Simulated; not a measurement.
# Cl6Ru2, PBE: a self-consistent calculation at fixed positions

Program: an electronic-structure code (development build), plane waves with its own PAW datasets. The cell is strained, with displaced atoms. It was generated, and needn't be a real material.

## Input

Lengths are in Å, energies in eV and positions fractional. Keys for the starting density, mixing and convergence are left out.

```yaml
crystal:
  lattice:
    - [6.193435, -0.031524, 0.058811]
    - [-3.124018, 5.43454, -0.005123]
    - [0.054279, 0.025879, 5.79977]
  atoms:
    - { symbol: Cl, position: [0.339389, 0.007183, 0.248084] }
    - { symbol: Cl, position: [0.309446, 0.292786, 0.754111] }
    - { symbol: Cl, position: [0.988731, 0.319308, 0.247839] }
    - { symbol: Cl, position: [0.701264, 0.007366, 0.77417] }
    - { symbol: Cl, position: [0.674211, 0.686519, 0.254655] }
    - { symbol: Cl, position: [0.011027, 0.703201, 0.752582] }
    - { symbol: Ru, position: [0.980955, 0.995898, 0.990029] }
    - { symbol: Ru, position: [0.985288, 0.990305, 0.500962] }
kpoints:
  mp_grid: { grid: [4, 4, 3], shift: [0.5, 0.0, 0.5] }
magnetization:
  spin_polarized: false
scf:
  occupations: { method: methfessel_paxton, width: 0.2361 }
  lower_state_search: "off"
hamiltonian:
  pseudopotentials: { kind: paw }
  xc: pbe
basis:
  ecutwfc: 420
```

## Result

- Free energy: -18238.0081 eV per cell, -2279.7510 eV per atom (its zero depends on the PAW datasets)
- Energy extrapolated to zero smearing: -18238.0060 eV per cell
- Valence electrons: 74
- k-points at the start of the run: 24
- Spin: not polarised

Electrons near each atom are the smooth valence density's integral over a sphere (radii in Å: Cl 1.28, Ru 1.40). The spheres may overlap, only waves up to 11 Å⁻¹ are summed, and the values aren't ionic charges.

| Atom | Electrons |
|---|---|
| Cl 1 | 6.11 |
| Cl 2 | 6.20 |
| Cl 3 | 6.14 |
| Cl 4 | 6.32 |
| Cl 5 | 6.19 |
| Cl 6 | 6.22 |
| Ru 7 | 15.17 |
| Ru 8 | 14.97 |

Long-wave Fourier components of the smooth valence density, as the integral over the cell of the density times exp(-iG·r), in electrons:

| h k l | d, Å | Re | Im |
|---|---|---|---|
| 0 0 1 | 5.799 | 1.06 | 0.78 |
| 0 1 0 | 5.418 | 30.2 | 0.67 |
| 1 -1 0 | 5.400 | 28.3 | 1.53 |
| 1 0 0 | 5.353 | 28.3 | 3.12 |
| 0 1 1 | 3.977 | 0.78 | 1.25 |
| 1 -1 1 | 3.976 | 0.42 | 3.48 |
| 1 0 1 | 3.975 | 0.55 | 3.08 |
| 0 1 -1 | 3.941 | 0.65 | -2.58 |
| 1 -1 -1 | 3.929 | -1.22 | -0.88 |
| 1 0 -1 | 3.893 | -0.81 | -1.65 |
| 1 -2 0 | 3.134 | 9.97 | -0.14 |
| 1 1 0 | 3.106 | 9.18 | 2.94 |
| 2 -1 0 | 3.096 | 7.85 | 3.99 |
| 0 0 2 | 2.899 | -1.25 | 2.37 |

This state isn't known to be the ground state.
